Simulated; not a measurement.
# La2Cu2Si2, PBE: a self-consistent calculation at fixed positions

Program: an electronic-structure code (development build), plane waves with its own PAW datasets. The cell is strained, with displaced atoms. It was generated, and needn't be a real material.

## Input

Lengths are in Å, energies in eV and positions fractional. Keys for the starting density, mixing and convergence are left out.

```yaml
crystal:
  lattice:
    - [4.272424, 0.002152, -0.00422]
    - [-2.134348, 3.699619, 0.000322]
    - [-0.008067, -0.003947, 8.175686]
  atoms:
    - { symbol: La, position: [0.998602, 0.006338, 0.00539] }
    - { symbol: La, position: [0.002211, 0.99873, 0.505371] }
    - { symbol: Cu, position: [0.35174, 0.683762, 0.241742] }
    - { symbol: Cu, position: [0.65626, 0.294169, 0.754632] }
    - { symbol: Si, position: [0.325183, 0.666947, 0.746108] }
    - { symbol: Si, position: [0.644296, 0.29462, 0.246284] }
kpoints:
  mp_grid: { grid: [5, 5, 3], shift: [0.0, 0.0, 0.5] }
magnetization:
  spin_polarized: false
scf:
  occupations: { method: fermi_dirac }
  lower_state_search: "off"
hamiltonian:
  pseudopotentials: { kind: paw }
  xc: pbe
basis:
  ecutwfc: 420
```

## Result

- Free energy: -27025.6529 eV per cell, -4504.2755 eV per atom (its zero depends on the PAW datasets)
- Energy extrapolated to zero smearing: -27025.6127 eV per cell
- Valence electrons: 68
- k-points at the start of the run: 38
- Spin: not polarised

Electrons near each atom are the smooth valence density's integral over a sphere (radii in Å: La 1.40, Cu 1.40, Si 1.40). The spheres may overlap, only waves up to 11 Å⁻¹ are summed, and the values aren't ionic charges.

| Atom | Electrons |
|---|---|
| La 1 | 8.22 |
| La 2 | 8.20 |
| Cu 3 | 18.68 |
| Cu 4 | 18.67 |
| Si 5 | 3.41 |
| Si 6 | 3.43 |

Long-wave Fourier components of the smooth valence density, as the integral over the cell of the density times exp(-iG·r), in electrons:

| h k l | d, Å | Re | Im |
|---|---|---|---|
| 0 0 1 | 8.176 | 1.48 | 0.02 |
| 0 0 2 | 4.088 | -24.5 | -1.81 |
| 1 0 0 | 3.702 | -9.32 | 0.23 |
| 0 1 0 | 3.701 | -1.23 | -1.11 |
| 1 -1 0 | 3.699 | -9.26 | 1.92 |
| 1 0 -1 | 3.375 | 21.7 | -0.96 |
| 0 1 -1 | 3.373 | -26.3 | -1.65 |
| 1 -1 -1 | 3.371 | -23.1 | 2.93 |
| 0 1 1 | 3.370 | 25.4 | 1.63 |
| 1 0 1 | 3.369 | -23.1 | 0.79 |
| 1 -1 1 | 3.368 | 21.8 | -1.69 |
| 1 0 -2 | 2.747 | 25.4 | -0.38 |
| 0 1 -2 | 2.745 | 14.6 | 0.75 |
| 1 -1 -2 | 2.744 | 21.6 | -1.19 |

This state isn't known to be the ground state.
